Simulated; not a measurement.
# HfC, BLYP: a self-consistent calculation at fixed positions

Program: an electronic-structure code (development build), plane waves with its own PAW datasets. The cell matches entry 1539502 of the Crystallography Open Database, at 0.895 times its volume per atom.

## Input

Lengths are in Å, energies in eV and positions fractional. Keys for the starting density, mixing and convergence are left out.

```yaml
crystal:
  lattice:
    - [0.0, 2.240474, 2.240474]
    - [2.240474, 0.0, 2.240474]
    - [2.240474, 2.240474, 0.0]
  atoms:
    - { symbol: Hf, position: [0.0, 0.0, 0.0] }
    - { symbol: C, position: [0.5, 0.5, 0.5] }
kpoints:
  mp_grid: { grid: [7, 7, 7], shift: [0.0, 0.0, 0.0] }
magnetization:
  spin_polarized: false
scf:
  occupations: { method: fermi_dirac }
  lower_state_search: "off"
hamiltonian:
  pseudopotentials: { kind: paw }
  xc: blyp
basis:
  ecutwfc: 420
```

## Result

- Free energy: -15998.2112 eV per cell, -7999.1056 eV per atom (its zero depends on the PAW datasets)
- Energy extrapolated to zero smearing: -15998.2062 eV per cell
- Valence electrons: 30
- k-points at the start of the run: 20
- Spin: not polarised

Electrons near each atom are the smooth valence density's integral over a sphere (radii in Å: Hf 1.40, C 1.06). The spheres may overlap, only waves up to 11 Å⁻¹ are summed, and the values aren't ionic charges.

| Atom | Electrons |
|---|---|
| Hf 1 | 24.60 |
| C 2 | 4.12 |

Long-wave Fourier components of the smooth valence density, as its integral over the cell times exp(-iG·r), in electrons:

| h k l | d, Å | Re | Im |
|---|---|---|---|
| 0 0 1 | 2.587 | 13.6 | 0.00 |
| 0 1 0 | 2.587 | 13.6 | 0.00 |
| 1 0 0 | 2.587 | 13.6 | 0.00 |
| 1 1 1 | 2.587 | 13.6 | 0.00 |
| 0 1 1 | 2.240 | 15.4 | 0.00 |
| 1 0 1 | 2.240 | 15.4 | 0.00 |
| 1 1 0 | 2.240 | 15.4 | 0.00 |
| 1 2 1 | 1.584 | 9.23 | 0.00 |
| 2 1 1 | 1.584 | 9.23 | 0.00 |
| 0 1 -1 | 1.584 | 9.23 | 0.00 |
| 1 0 -1 | 1.584 | 9.23 | 0.00 |
| 1 1 2 | 1.584 | 9.23 | 0.00 |
| 1 -1 0 | 1.584 | 9.23 | 0.00 |
| 0 1 2 | 1.351 | 5.98 | 0.00 |

This state isn't known to be the ground state.
